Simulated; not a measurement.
# Cl, PBE0: a self-consistent calculation at fixed positions

Program: an electronic-structure code (development build), plane waves with its own PAW datasets. The system is an isolated atom, molecule or cluster in a periodic box.

## Input

Lengths are in Å, energies in eV and positions fractional. Keys for the starting density, mixing and convergence are left out.

```yaml
crystal:
  lattice:
    - [9.155535, 0.0, 0.0]
    - [0.0, 8.881537, 0.0]
    - [0.0, 0.0, 9.013107]
  atoms:
    - { symbol: Cl, position: [0.5, 0.5, 0.5], spin: 2.0 }
kpoints:
  mp_grid: { grid: [1, 1, 1], shift: [0, 0, 0] }
magnetization:
  spin_polarized: true
scf:
  occupations: { method: fermi_dirac }
hamiltonian:
  pseudopotentials: { kind: paw }
  xc: pbe0
basis:
  ecutwfc: 420
total_charge: 1
```

## Result

- Free energy: -1068.5189 eV per cell, -1068.5189 eV per atom (its zero depends on the PAW datasets)
- Energy extrapolated to zero smearing: -1068.5189 eV per cell
- Valence electrons: 6
- k-points at the start of the run: 1
- Spin: collinear
- Total spin moment of the cell: about 2.0 μB

Electrons near each atom are the smooth valence density's integral over a sphere (radii in Å: Cl 1.28). The spheres may overlap, only waves up to 11 Å⁻¹ are summed, and the values aren't ionic charges. The spin moments are the program's own, from other spheres that don't overlap.

| Atom | Electrons | Spin moment, μB |
|---|---|---|
| Cl 1 | 5.29 | 2.00 |

Long-wave Fourier components of the smooth valence density, as its integral over the cell times exp(-iG·r), in electrons:

| h k l | d, Å | Re | Im |
|---|---|---|---|
| 1 0 0 | 9.155 | -5.63 | 0.00 |
| 0 0 1 | 9.013 | -5.61 | 0.00 |
| 0 1 0 | 8.882 | -5.52 | 0.00 |
| 1 0 1 | 6.423 | 5.27 | 0.00 |
| 1 0 -1 | 6.423 | 5.27 | 0.00 |
| 1 1 0 | 6.375 | 5.18 | 0.00 |
| 1 -1 0 | 6.375 | 5.18 | 0.00 |
| 0 1 1 | 6.326 | 5.17 | 0.00 |
| 0 1 -1 | 6.326 | 5.17 | 0.00 |
| 1 1 1 | 5.205 | -4.85 | 0.00 |
| 1 1 -1 | 5.205 | -4.85 | 0.00 |
| 1 -1 1 | 5.205 | -4.85 | 0.00 |
| 1 -1 -1 | 5.205 | -4.85 | 0.00 |
| 2 0 0 | 4.578 | 4.65 | 0.00 |

This state isn't known to be the ground state.
